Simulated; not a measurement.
# P7V2, r2SCAN: a self-consistent calculation at fixed positions

Program: an electronic-structure code (development build), plane waves with its own PAW datasets. The cell is a crystal's, with a point defect. It was generated, and needn't be a real material.

## Input

Lengths are in Å, energies in eV and positions fractional. Keys for the starting density, mixing and convergence are left out.

```yaml
crystal:
  lattice:
    - [5.329467, -0.048078, -0.088717]
    - [2.715001, -5.535823, -0.145788]
    - [2.215122, -0.120481, -5.868704]
  atoms:
    - { symbol: P, position: [0.5136, 0.536416, 0.810309] }
    - { symbol: P, position: [0.965845, 0.540398, 0.692793] }
    - { symbol: P, position: [0.50536, 0.474593, 0.201348] }
    - { symbol: P, position: [0.065716, 0.430615, 0.316854] }
    - { symbol: V, position: [0.043104, 0.87215, 0.750591] }
    - { symbol: V, position: [0.955682, 0.111591, 0.246664] }
    - { symbol: P, position: [0.374568, 0.807467, 0.323404] }
    - { symbol: P, position: [0.807748, 0.826201, 0.169533] }
    - { symbol: P, position: [0.631369, 0.173575, 0.665108] }
kpoints:
  mp_grid: { grid: [4, 3, 3], shift: [0.0, 0.5, 0.5] }
magnetization:
  spin_polarized: false
scf:
  occupations: { method: fermi_dirac }
  lower_state_search: "off"
hamiltonian:
  pseudopotentials: { kind: paw }
  xc: r2scan
basis:
  ecutwfc: 500
```

## Result

- Free energy: -11148.0679 eV per cell, -1238.6742 eV per atom (its zero depends on the PAW datasets)
- Energy extrapolated to zero smearing: -11147.9449 eV per cell
- Valence electrons: 61
- k-points at the start of the run: 19
- Spin: not polarised

Electrons near each atom are the smooth valence density's integral over a sphere (radii in Å: P 1.39, V 1.40). The spheres may overlap, only waves up to 11 Å⁻¹ are summed, and the values aren't ionic charges.

| Atom | Electrons |
|---|---|
| P 1 | 4.62 |
| P 2 | 4.53 |
| P 3 | 4.87 |
| P 4 | 4.59 |
| V 5 | 12.18 |
| V 6 | 12.21 |
| P 7 | 5.03 |
| P 8 | 4.71 |
| P 9 | 4.49 |

Long-wave Fourier components of the smooth valence density, as its integral over the cell times exp(-iG·r), in electrons:

| h k l | d, Å | Re | Im |
|---|---|---|---|
| 0 0 1 | 5.828 | -1.89 | -3.42 |
| 0 1 0 | 5.509 | 6.98 | 3.91 |
| 1 1 0 | 4.526 | 18.5 | 3.16 |
| 1 0 0 | 4.512 | 16.5 | 3.03 |
| 1 1 1 | 4.400 | -9.08 | 1.24 |
| 1 0 1 | 4.297 | 0.84 | 1.15 |
| 0 1 1 | 4.076 | -9.86 | -0.19 |
| 0 1 -1 | 3.935 | 9.38 | 3.34 |
| 1 0 -1 | 3.116 | -3.49 | 1.35 |
| 1 1 -1 | 3.088 | 10.5 | 0.28 |
| 1 1 2 | 2.970 | -10.7 | -0.40 |
| 1 2 0 | 2.956 | 7.16 | 1.42 |
| 1 2 1 | 2.948 | -20.5 | -0.44 |
| 1 -1 0 | 2.945 | 7.42 | 0.52 |

This state isn't known to be the ground state.
